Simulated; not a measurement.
# ReF6K, PBEsol with spin-orbit coupling: a self-consistent calculation at fixed positions

Program: an electronic-structure code (development build), plane waves with its own PAW datasets. The cell is a crystal's, with a point defect. It was generated, and needn't be a real material.

## Input

Lengths are in Å, energies in eV and positions fractional. Keys for the starting density, mixing and convergence are left out.

```yaml
crystal:
  lattice:
    - [2.963474, 5.23652, -0.004764]
    - [-2.982497, 5.247503, -0.091673]
    - [0.067722, -0.043386, 4.671885]
  atoms:
    - { symbol: Re, position: [0.00276, 0.988768, 0.999077] }
    - { symbol: F, position: [0.336369, 0.835444, 0.219776] }
    - { symbol: F, position: [0.832626, 0.32864, 0.251221] }
    - { symbol: F, position: [0.854786, 0.827958, 0.210013] }
    - { symbol: F, position: [0.179832, 0.169961, 0.772692] }
    - { symbol: F, position: [0.161908, 0.672833, 0.757426] }
    - { symbol: F, position: [0.676692, 0.147977, 0.779593] }
    - { symbol: K, position: [0.680418, 0.65514, 0.704727] }
kpoints:
  mp_grid: { grid: [4, 4, 4], shift: [0.0, 0.0, 0.0] }
magnetization:
  noncollinear: true
  spin_orbit: true
scf:
  occupations: { method: fermi_dirac }
hamiltonian:
  pseudopotentials: { kind: paw_fr }
  xc: pbesol
basis:
  ecutwfc: 420
```

## Result

- Free energy: -17082.9750 eV per cell, -2135.3719 eV per atom (its zero depends on the PAW datasets)
- Energy extrapolated to zero smearing: -17082.8418 eV per cell
- Valence electrons: 66
- k-points at the start of the run: 36
- Spin: spinor wavefunctions, with every site's spin moment under 0.01 μB

Electrons near each atom are the smooth valence density's integral over a sphere (radii in Å: Re 1.40, F 0.96, K 1.40). The spheres may overlap, only waves up to 11 Å⁻¹ are summed, and the values aren't ionic charges.

| Atom | Electrons |
|---|---|
| Re 1 | 13.63 |
| F 2 | 6.63 |
| F 3 | 6.62 |
| F 4 | 6.67 |
| F 5 | 6.59 |
| F 6 | 6.65 |
| F 7 | 6.63 |
| K 8 | 7.79 |

Long-wave Fourier components of the smooth valence density, as its integral over the cell times exp(-iG·r), in electrons:

| h k l | d, Å | Re | Im |
|---|---|---|---|
| 1 1 0 | 5.241 | 14.2 | -4.69 |
| 0 1 0 | 5.178 | 14.8 | 6.93 |
| 1 0 0 | 5.163 | 15.6 | 5.70 |
| 0 0 1 | 4.670 | 14.2 | 6.63 |
| 0 1 -1 | 3.529 | 7.48 | 2.55 |
| 1 1 -1 | 3.519 | 15.5 | 6.90 |
| 1 0 1 | 3.492 | 14.7 | -4.09 |
| 1 1 1 | 3.455 | 4.24 | -1.30 |
| 1 0 -1 | 3.436 | 5.22 | 1.17 |
| 0 1 1 | 3.410 | 16.6 | -1.99 |
| 1 2 0 | 3.017 | 2.04 | 2.96 |
| 2 1 0 | 3.008 | 2.34 | 2.73 |
| 1 -1 0 | 2.972 | 1.98 | -1.96 |
| 2 2 0 | 2.621 | -10.5 | 5.41 |

A later search on this cell and these settings reached a state 29 meV per atom lower, so the state above isn't the ground state.
